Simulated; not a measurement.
# O3VCu, HSE06: a self-consistent calculation at fixed positions

Program: an electronic-structure code (development build), plane waves with its own PAW datasets. The cell is strained, with displaced atoms. It was generated, and needn't be a real material.

## Input

Lengths are in Å, energies in eV and positions fractional. Keys for the starting density, mixing and convergence are left out.

```yaml
crystal:
  lattice:
    - [4.972235, -0.079246, 0.003348]
    - [2.300332, 4.699654, -0.063783]
    - [-2.425479, 1.102253, 4.094634]
  atoms:
    - { symbol: O, position: [0.354752, 0.223958, 0.954425] }
    - { symbol: V, position: [0.224519, 0.899332, 0.847882], spin: 2.0 }
    - { symbol: O, position: [0.973192, 0.791065, 0.535379] }
    - { symbol: O, position: [0.313639, 0.7949, 0.252341] }
    - { symbol: Cu, position: [0.259325, 0.390477, 0.399797], spin: -1.0 }
kpoints:
  mp_grid: { grid: [5, 4, 5], shift: [0, 0, 0] }
magnetization:
  spin_polarized: true
scf:
  occupations: { method: fermi_dirac, width: 0.0126 }
hamiltonian:
  pseudopotentials: { kind: paw }
  xc: hse06
basis:
  ecutwfc: 420
```

## Result

- Free energy: -11231.4848 eV per cell, -2246.2970 eV per atom (its zero depends on the PAW datasets)
- Energy extrapolated to zero smearing: -11231.4848 eV per cell
- Valence electrons: 50
- k-points at the start of the run: 51
- Spin: collinear
- Total spin moment of the cell: about 0.0 μB

Electrons near each atom are the smooth valence density's integral over a sphere (radii in Å: O 0.95, V 1.40, Cu 1.40). The spheres may overlap, only waves up to 11 Å⁻¹ are summed, and the values aren't ionic charges. The spin moments are the program's own, from other spheres that don't overlap.

| Atom | Electrons | Spin moment, μB |
|---|---|---|
| O 1 | 5.39 | 0.70 |
| V 2 | 12.90 | -0.75 |
| O 3 | 5.64 | 0.13 |
| O 4 | 5.53 | 0.23 |
| Cu 5 | 17.88 | 0.03 |

Long-wave Fourier components of the smooth valence density, as its integral over the cell times exp(-iG·r), in electrons:

| h k l | d, Å | Re | Im |
|---|---|---|---|
| 0 1 0 | 4.600 | -0.90 | 0.56 |
| 0 0 1 | 4.111 | -7.79 | -4.38 |
| 1 0 -1 | 4.099 | -0.74 | -1.43 |
| 1 1 0 | 4.007 | -2.65 | 10.8 |
| 1 0 0 | 3.788 | 0.60 | -33.0 |
| 1 1 -1 | 3.597 | -1.07 | -22.0 |
| 0 1 1 | 3.508 | 8.34 | 13.7 |
| 0 1 -1 | 2.756 | 16.6 | -8.86 |
| 1 -1 -1 | 2.709 | -22.5 | -8.39 |
| 1 2 0 | 2.587 | 21.1 | 2.91 |
| 2 1 -1 | 2.482 | -13.9 | -5.79 |
| 1 1 1 | 2.457 | 12.2 | -8.65 |
| 1 0 -2 | 2.442 | -18.6 | 2.39 |
| 1 -1 0 | 2.414 | 6.17 | -2.42 |

This state isn't known to be the ground state. A hybrid can settle in a wrong state on a partly filled d or f shell, so these values are doubtful.
